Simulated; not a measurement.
# Pt3Al2, PBE: a self-consistent calculation at fixed positions

Program: an electronic-structure code (development build), plane waves with its own PAW datasets. The cell is a crystal's, with a point defect. It was generated, and needn't be a real material.

## Input

Lengths are in Å, energies in eV and positions fractional. Keys for the starting density, mixing and convergence are left out.

```yaml
crystal:
  lattice:
    - [5.907965, -0.144732, 0.056648]
    - [-3.079324, 5.001539, -0.014361]
    - [0.038952, 0.011087, 3.981152]
  atoms:
    - { symbol: Pt, position: [0.47189, 0.977698, 0.523001] }
    - { symbol: Pt, position: [0.49557, 0.485076, 0.529071] }
    - { symbol: Pt, position: [0.005748, 0.500543, 0.495011] }
    - { symbol: Al, position: [0.652556, 0.296894, 0.97639] }
    - { symbol: Al, position: [0.312997, 0.639504, 0.972743] }
kpoints:
  mp_grid: { grid: [4, 4, 5], shift: [0.0, 0.0, 0.5] }
magnetization:
  spin_polarized: false
scf:
  occupations: { method: fermi_dirac }
  lower_state_search: "off"
hamiltonian:
  pseudopotentials: { kind: paw }
  xc: pbe
basis:
  ecutwfc: 420
```

## Result

- Free energy: -38645.8519 eV per cell, -7729.1704 eV per atom (its zero depends on the PAW datasets)
- Energy extrapolated to zero smearing: -38645.8188 eV per cell
- Valence electrons: 60
- k-points at the start of the run: 42
- Spin: not polarised

Electrons near each atom are the smooth valence density's integral over a sphere (radii in Å: Pt 1.40, Al 1.40). The spheres may overlap, only waves up to 11 Å⁻¹ are summed, and the values aren't ionic charges.

| Atom | Electrons |
|---|---|
| Pt 1 | 17.05 |
| Pt 2 | 16.90 |
| Pt 3 | 17.02 |
| Al 4 | 2.26 |
| Al 5 | 2.37 |

Long-wave Fourier components of the smooth valence density, as its integral over the cell times exp(-iG·r), in electrons:

| h k l | d, Å | Re | Im |
|---|---|---|---|
| 1 -1 0 | 5.178 | -16.8 | -0.87 |
| 1 0 0 | 4.954 | -16.0 | -3.71 |
| 0 1 0 | 4.925 | -16.2 | 0.44 |
| 0 0 1 | 3.981 | -37.6 | 4.43 |
| 1 -1 1 | 3.177 | 11.0 | 1.46 |
| 1 -1 -1 | 3.135 | 10.5 | 0.14 |
| 1 0 1 | 3.133 | 10.6 | -1.58 |
| 0 1 1 | 3.105 | 10.6 | -0.82 |
| 0 1 -1 | 3.086 | 10.6 | -0.43 |
| 1 0 -1 | 3.074 | 9.77 | 6.70 |
| 2 -1 0 | 2.951 | -10.0 | 3.44 |
| 1 -2 0 | 2.932 | -9.60 | 2.23 |
| 1 1 0 | 2.810 | -9.06 | -1.25 |
| 2 -2 0 | 2.589 | 27.7 | -1.16 |

This state isn't known to be the ground state.
